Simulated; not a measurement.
# Li4Se8Ga4, r2SCAN: a self-consistent calculation at fixed positions

Program: an electronic-structure code (development build), plane waves with its own PAW datasets. The cell is strained, with displaced atoms. It was generated, and needn't be a real material.

## Input

Lengths are in Å, energies in eV and positions fractional. Keys for the starting density, mixing and convergence are left out.

```yaml
crystal:
  lattice:
    - [6.563304, 0.15822, -0.010106]
    - [0.190758, 7.96473, 0.075164]
    - [-0.009667, 0.059633, 6.519981]
  atoms:
    - { symbol: Li, position: [0.413522, 0.883861, 0.095887] }
    - { symbol: Li, position: [0.591475, 0.118692, 0.610379] }
    - { symbol: Li, position: [0.082014, 0.365929, 0.607023] }
    - { symbol: Li, position: [0.91488, 0.622118, 0.132643] }
    - { symbol: Se, position: [0.900609, 0.6316, 0.503602] }
    - { symbol: Se, position: [0.1105, 0.359382, 0.014889] }
    - { symbol: Se, position: [0.596942, 0.134362, 0.019779] }
    - { symbol: Se, position: [0.390372, 0.888862, 0.511933] }
    - { symbol: Se, position: [0.075585, 0.898955, 6.6e-05] }
    - { symbol: Se, position: [0.936073, 0.102734, 0.500473] }
    - { symbol: Se, position: [0.449832, 0.391589, 0.486134] }
    - { symbol: Se, position: [0.565161, 0.617009, 0.995669] }
    - { symbol: Ga, position: [0.083734, 0.867886, 0.634107] }
    - { symbol: Ga, position: [0.937971, 0.136531, 0.105795] }
    - { symbol: Ga, position: [0.432185, 0.387434, 0.123305] }
    - { symbol: Ga, position: [0.572189, 0.610954, 0.632336] }
kpoints:
  mp_grid: { grid: [3, 3, 3], shift: [0.5, 0.5, 0.5] }
magnetization:
  spin_polarized: false
scf:
  occupations: { method: gaussian, width: 0.0707 }
  lower_state_search: "off"
hamiltonian:
  pseudopotentials: { kind: paw }
  xc: r2scan
basis:
  ecutwfc: 500
```

## Result

- Free energy: -59821.1190 eV per cell, -3738.8199 eV per atom (its zero depends on the PAW datasets)
- Energy extrapolated to zero smearing: -59821.1190 eV per cell
- Valence electrons: 192
- k-points at the start of the run: 14
- Spin: not polarised

Electrons near each atom are the smooth valence density's integral over a sphere (radii in Å: Li 1.40, Se 1.40, Ga 1.40). The spheres may overlap, only waves up to 11 Å⁻¹ are summed, and the values aren't ionic charges.

| Atom | Electrons |
|---|---|
| Li 1 | 3.02 |
| Li 2 | 2.95 |
| Li 3 | 2.83 |
| Li 4 | 2.85 |
| Se 5 | 15.23 |
| Se 6 | 15.35 |
| Se 7 | 15.25 |
| Se 8 | 15.26 |
| Se 9 | 15.36 |
| Se 10 | 15.30 |
| Se 11 | 15.33 |
| Se 12 | 15.31 |
| Ga 13 | 12.52 |
| Ga 14 | 12.52 |
| Ga 15 | 12.52 |
| Ga 16 | 12.36 |

Long-wave Fourier components of the smooth valence density, as the integral over the cell of the density times exp(-iG·r), in electrons:

| h k l | d, Å | Re | Im |
|---|---|---|---|
| 0 1 0 | 7.957 | 1.02 | -2.14 |
| 1 0 0 | 6.558 | -1.13 | -2.44 |
| 0 0 1 | 6.519 | 1.56 | -0.72 |
| 1 1 0 | 5.184 | 33.0 | -3.78 |
| 0 1 1 | 5.090 | -21.1 | -20.4 |
| 0 1 -1 | 4.997 | 21.7 | -24.4 |
| 1 -1 0 | 4.945 | 31.5 | -4.56 |
| 1 0 -1 | 4.632 | -0.61 | -2.87 |
| 1 0 1 | 4.615 | -0.30 | -1.15 |
| 1 1 1 | 4.076 | 10.7 | 10.3 |
| 1 1 -1 | 4.039 | -9.67 | 5.35 |
| 0 2 0 | 3.978 | 9.63 | -0.51 |
| 1 -1 -1 | 3.967 | -5.05 | 16.6 |
| 1 -1 1 | 3.913 | 10.6 | 16.3 |

This state isn't known to be the ground state.
